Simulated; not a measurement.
# Cs2Yb2S4, r2SCAN: a self-consistent calculation at fixed positions

Program: an electronic-structure code (development build), plane waves with its own PAW datasets. The cell is a known structure type with other elements put in, at an estimated volume. It was generated, and needn't be a real material.

## Input

Lengths are in Å, energies in eV and positions fractional. Keys for the starting density, mixing and convergence are left out.

```yaml
crystal:
  lattice:
    - [2.021245, 3.500897, 0.0]
    - [-2.021245, 3.500897, 0.0]
    - [0.0, 0.0, 16.065249]
  atoms:
    - { symbol: Cs, position: [0.3333, 0.3334, 0.25] }
    - { symbol: Cs, position: [0.6666, 0.6667, 0.75] }
    - { symbol: Yb, position: [0.0, 0.0, 0.0] }
    - { symbol: Yb, position: [0.0, 0.0, 0.5] }
    - { symbol: S, position: [0.3333, 0.3334, 0.59251] }
    - { symbol: S, position: [0.6666, 0.6667, 0.09251] }
    - { symbol: S, position: [0.3333, 0.3334, 0.90749] }
    - { symbol: S, position: [0.6667, 0.6667, 0.40749] }
kpoints:
  mp_grid: { grid: [5, 5, 2], shift: [0.0, 0.0, 0.0] }
magnetization:
  spin_polarized: false
scf:
  occupations: { method: cold, width: 0.0269 }
  lower_state_search: standard
hamiltonian:
  pseudopotentials: { kind: paw }
  xc: r2scan
basis:
  ecutwfc: 500
```

## Result

- Free energy: -42621.3850 eV per cell, -5327.6731 eV per atom (its zero depends on the PAW datasets)
- Energy extrapolated to zero smearing: -42621.3838 eV per cell
- Valence electrons: 90
- k-points at the start of the run: 26
- Spin: not polarised

Electrons near each atom are the smooth valence density's integral over a sphere (radii in Å: Cs 1.40, Yb 1.40, S 1.32). The spheres may overlap, only waves up to 11 Å⁻¹ are summed, and the values aren't ionic charges.

| Atom | Electrons |
|---|---|
| Cs 1 | 6.71 |
| Cs 2 | 6.71 |
| Yb 3 | 21.93 |
| Yb 4 | 21.93 |
| S 5 | 5.36 |
| S 6 | 5.36 |
| S 7 | 5.36 |
| S 8 | 5.36 |

Long-wave Fourier components of the smooth valence density, as its integral over the cell times exp(-iG·r), in electrons:

| h k l | d, Å | Re | Im |
|---|---|---|---|
| 0 0 2 | 8.033 | 38.5 | 0.00 |
| 0 0 4 | 4.016 | 36.0 | 0.00 |
| 0 1 0 | 3.501 | 24.7 | 0.00 |
| 1 0 0 | 3.501 | 24.7 | 0.00 |
| 1 1 0 | 3.501 | 24.7 | 0.00 |
| 0 1 1 | 3.421 | -0.30 | 0.00 |
| 0 1 -1 | 3.421 | 0.30 | 0.00 |
| 1 0 1 | 3.421 | -0.30 | 0.00 |
| 1 0 -1 | 3.421 | 0.30 | 0.00 |
| 1 1 1 | 3.421 | 0.30 | 0.00 |
| 1 1 -1 | 3.421 | -0.30 | 0.00 |
| 0 1 2 | 3.209 | 35.0 | 0.00 |
| 0 1 -2 | 3.209 | 35.0 | 0.00 |
| 1 0 2 | 3.209 | 35.0 | 0.00 |

This state isn't known to be the ground state.
